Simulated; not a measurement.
# Bi2Cd2I2Se4, RPBE: a self-consistent calculation at fixed positions

Program: an electronic-structure code (development build), plane waves with its own PAW datasets. The cell is strained, with displaced atoms. It was generated, and needn't be a real material.

## Input

Lengths are in Å, energies in eV and positions fractional. Keys for the starting density, mixing and convergence are left out.

```yaml
crystal:
  lattice:
    - [0.095705, 4.358316, -0.045959]
    - [6.931818, -2.023237, -0.074021]
    - [0.304749, 0.115313, -10.336012]
  atoms:
    - { symbol: Bi, position: [0.285982, 0.560017, 0.31478] }
    - { symbol: Bi, position: [0.680506, 0.436297, 0.683509] }
    - { symbol: Cd, position: [0.00667, 0.001626, 0.507684] }
    - { symbol: Cd, position: [0.003361, 0.984492, 0.99239] }
    - { symbol: I, position: [0.373866, 0.722056, 0.925681] }
    - { symbol: I, position: [0.604657, 0.266726, 0.073435] }
    - { symbol: Se, position: [0.944503, 0.842802, 0.263235] }
    - { symbol: Se, position: [0.061949, 0.156612, 0.7341] }
    - { symbol: Se, position: [0.347969, 0.721183, 0.562712] }
    - { symbol: Se, position: [0.667526, 0.276998, 0.444677] }
kpoints:
  mp_grid: { grid: [4, 3, 2], shift: [0.0, 0.5, 0.5] }
magnetization:
  spin_polarized: false
scf:
  occupations: { method: fermi_dirac }
  lower_state_search: "off"
hamiltonian:
  pseudopotentials: { kind: paw }
  xc: rpbe
basis:
  ecutwfc: 420
```

## Result

- Free energy: -78298.6116 eV per cell, -7829.8612 eV per atom (its zero depends on the PAW datasets)
- Energy extrapolated to zero smearing: -78298.6113 eV per cell
- Valence electrons: 168
- k-points at the start of the run: 12
- Spin: not polarised

Electrons near each atom are the smooth valence density's integral over a sphere (radii in Å: Bi 1.40, Cd 1.40, I 1.40, Se 1.40). The spheres may overlap, only waves up to 11 Å⁻¹ are summed, and the values aren't ionic charges.

| Atom | Electrons |
|---|---|
| Bi 1 | 12.57 |
| Bi 2 | 12.59 |
| Cd 3 | 18.61 |
| Cd 4 | 18.53 |
| I 5 | 15.11 |
| I 6 | 15.09 |
| Se 7 | 14.90 |
| Se 8 | 14.96 |
| Se 9 | 14.92 |
| Se 10 | 14.94 |

Long-wave Fourier components of the smooth valence density, as its integral over the cell times exp(-iG·r), in electrons:

| h k l | d, Å | Re | Im |
|---|---|---|---|
| 0 0 1 | 10.329 | -13.8 | 2.49 |
| 0 1 0 | 6.969 | 19.5 | 1.14 |
| 0 1 1 | 5.895 | 17.6 | 3.55 |
| 0 1 -1 | 5.666 | -0.53 | 1.07 |
| 0 0 2 | 5.165 | 28.3 | -1.52 |
| 0 1 2 | 4.237 | 12.2 | -0.31 |
| 1 0 0 | 4.209 | 16.4 | -2.82 |
| 1 -1 0 | 4.106 | 18.4 | -2.39 |
| 0 1 -2 | 4.067 | 37.3 | 1.01 |
| 1 0 1 | 3.943 | 3.59 | -1.96 |
| 1 0 -1 | 3.854 | -10.5 | -0.58 |
| 1 -1 1 | 3.824 | -8.23 | 0.53 |
| 1 -1 -1 | 3.807 | 15.3 | -5.50 |
| 0 2 0 | 3.484 | -11.6 | 1.01 |

This state isn't known to be the ground state.
